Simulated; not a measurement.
# Sr2H2Mo2, a composed functional: a self-consistent calculation at fixed positions

Program: an electronic-structure code (development build), plane waves with its own PAW datasets. The cell is a known structure type with other elements put in, then strained and with its atoms displaced. It was generated, and needn't be a real material.

## Input

Lengths are in Å, energies in eV and positions fractional. Keys for the starting density, mixing and convergence are left out.

```yaml
crystal:
  lattice:
    - [3.624397, -0.027212, -0.018345]
    - [-0.027212, 3.693254, -0.106053]
    - [-0.035464, -0.205021, 7.290504]
  atoms:
    - { symbol: Sr, position: [0.025588, 0.52415, 0.190503] }
    - { symbol: Sr, position: [0.501623, 0.002129, 0.798816] }
    - { symbol: H, position: [0.025719, 0.000358, 0.9973] }
    - { symbol: H, position: [0.494915, 0.474341, 0.008208] }
    - { symbol: Mo, position: [0.979201, 0.513299, 0.676229] }
    - { symbol: Mo, position: [0.472904, 0.021507, 0.301282] }
kpoints:
  mp_grid: { grid: [5, 5, 3], shift: [0.5, 0.5, 0.5] }
magnetization:
  spin_polarized: false
scf:
  occupations: { method: gaussian, width: 0.2269 }
  lower_state_search: "off"
hamiltonian:
  pseudopotentials: { kind: paw }
  xc:
    exchange: { pbe: { weight: 1.0, kappa: 1.221, mu: 0.2178 } }
    correlation: lda
basis:
  ecutwfc: 420
```

## Result

- Free energy: -17216.2224 eV per cell, -2869.3704 eV per atom (its zero depends on the PAW datasets)
- Energy extrapolated to zero smearing: -17216.1184 eV per cell
- Valence electrons: 50
- k-points at the start of the run: 38
- Spin: not polarised

Electrons near each atom are the smooth valence density's integral over a sphere (radii in Å: Sr 1.40, H 0.66, Mo 1.40). The spheres may overlap, only waves up to 11 Å⁻¹ are summed, and the values aren't ionic charges.

| Atom | Electrons |
|---|---|
| Sr 1 | 8.61 |
| Sr 2 | 8.55 |
| H 3 | 0.68 |
| H 4 | 0.69 |
| Mo 5 | 12.58 |
| Mo 6 | 12.61 |

Long-wave Fourier components of the smooth valence density, as its integral over the cell times exp(-iG·r), in electrons:

| h k l | d, Å | Re | Im |
|---|---|---|---|
| 0 0 1 | 7.281 | -1.97 | -0.52 |
| 0 1 0 | 3.688 | 0.02 | 0.17 |
| 0 0 2 | 3.641 | -20.2 | -2.50 |
| 1 0 0 | 3.624 | -0.02 | -1.40 |
| 0 1 -1 | 3.369 | 1.77 | 6.00 |
| 1 0 -1 | 3.258 | 2.34 | -6.19 |
| 1 0 1 | 3.231 | -3.93 | 5.21 |
| 0 1 1 | 3.217 | -0.11 | -5.48 |
| 0 1 -2 | 2.668 | -3.13 | -14.7 |
| 1 -1 0 | 2.605 | -19.0 | -3.61 |
| 1 0 -2 | 2.582 | 0.70 | 14.4 |
| 1 1 0 | 2.566 | -18.8 | 0.70 |
| 1 0 2 | 2.555 | 2.49 | -12.9 |
| 0 1 2 | 2.520 | -0.23 | 13.4 |

This state isn't known to be the ground state.
